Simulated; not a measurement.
# Tm2Ti4, a composed functional: a self-consistent calculation at fixed positions

Program: an electronic-structure code (development build), plane waves with its own PAW datasets. The cell is a known structure type with other elements put in, at an estimated volume. It was generated, and needn't be a real material.

## Input

Lengths are in Å, energies in eV and positions fractional. Keys for the starting density, mixing and convergence are left out.

```yaml
crystal:
  lattice:
    - [0.0, 3.81940208, 3.81940208]
    - [3.81940208, 0.0, 3.81940208]
    - [3.81940208, 3.81940208, 0.0]
  atoms:
    - { symbol: Tm, position: [0.125, 0.125, 0.125] }
    - { symbol: Tm, position: [0.875, 0.875, 0.875] }
    - { symbol: Ti, position: [0.5, 0.5, 0.5] }
    - { symbol: Ti, position: [0.0, 0.5, 0.5] }
    - { symbol: Ti, position: [0.5, 0.5, 0.0] }
    - { symbol: Ti, position: [0.5, 0.0, 0.5] }
kpoints:
  mp_grid: { grid: [4, 4, 4], shift: [0.0, 0.0, 0.0] }
magnetization:
  spin_polarized: false
scf:
  occupations: { method: fermi_dirac }
hamiltonian:
  pseudopotentials: { kind: paw }
  xc: { exchange: r2scan, correlation: pbe }
basis:
  ecutwfc: 500
```

## Result

- Free energy: -35852.1487 eV per cell, -5975.3581 eV per atom (its zero depends on the PAW datasets)
- Energy extrapolated to zero smearing: -35851.7385 eV per cell
- Valence electrons: 94
- k-points at the start of the run: 36 (the crystal's symmetry wasn't imposed)
- Spin: not polarised

Electrons near each atom are the smooth valence density's integral over a sphere (radii in Å: Tm 1.40, Ti 1.40). The spheres may overlap, only waves up to 11 Å⁻¹ are summed, and the values aren't ionic charges.

| Atom | Electrons |
|---|---|
| Tm 1 | 21.01 |
| Tm 2 | 21.01 |
| Ti 3 | 11.17 |
| Ti 4 | 11.17 |
| Ti 5 | 11.17 |
| Ti 6 | 11.17 |

Long-wave Fourier components of the smooth valence density, as its integral over the cell times exp(-iG·r), in electrons:

| h k l | d, Å | Re | Im |
|---|---|---|---|
| 1 1 1 | 4.410 | -7.97 | 0.00 |
| 0 0 1 | 4.410 | 7.97 | 0.00 |
| 0 1 0 | 4.410 | 7.97 | 0.00 |
| 1 0 0 | 4.410 | 7.97 | 0.00 |
| 1 1 2 | 2.701 | -29.6 | 0.00 |
| 1 -1 0 | 2.701 | 29.6 | 0.00 |
| 0 1 -1 | 2.701 | 29.6 | 0.00 |
| 1 0 -1 | 2.701 | 29.6 | 0.00 |
| 1 2 1 | 2.701 | -29.6 | 0.00 |
| 2 1 1 | 2.701 | -29.6 | 0.00 |
| 0 1 2 | 2.303 | -29.9 | 0.00 |
| 0 2 1 | 2.303 | -29.9 | 0.00 |
| 1 0 2 | 2.303 | -29.9 | 0.00 |
| 1 2 2 | 2.303 | -29.9 | 0.00 |

This state isn't known to be the ground state.
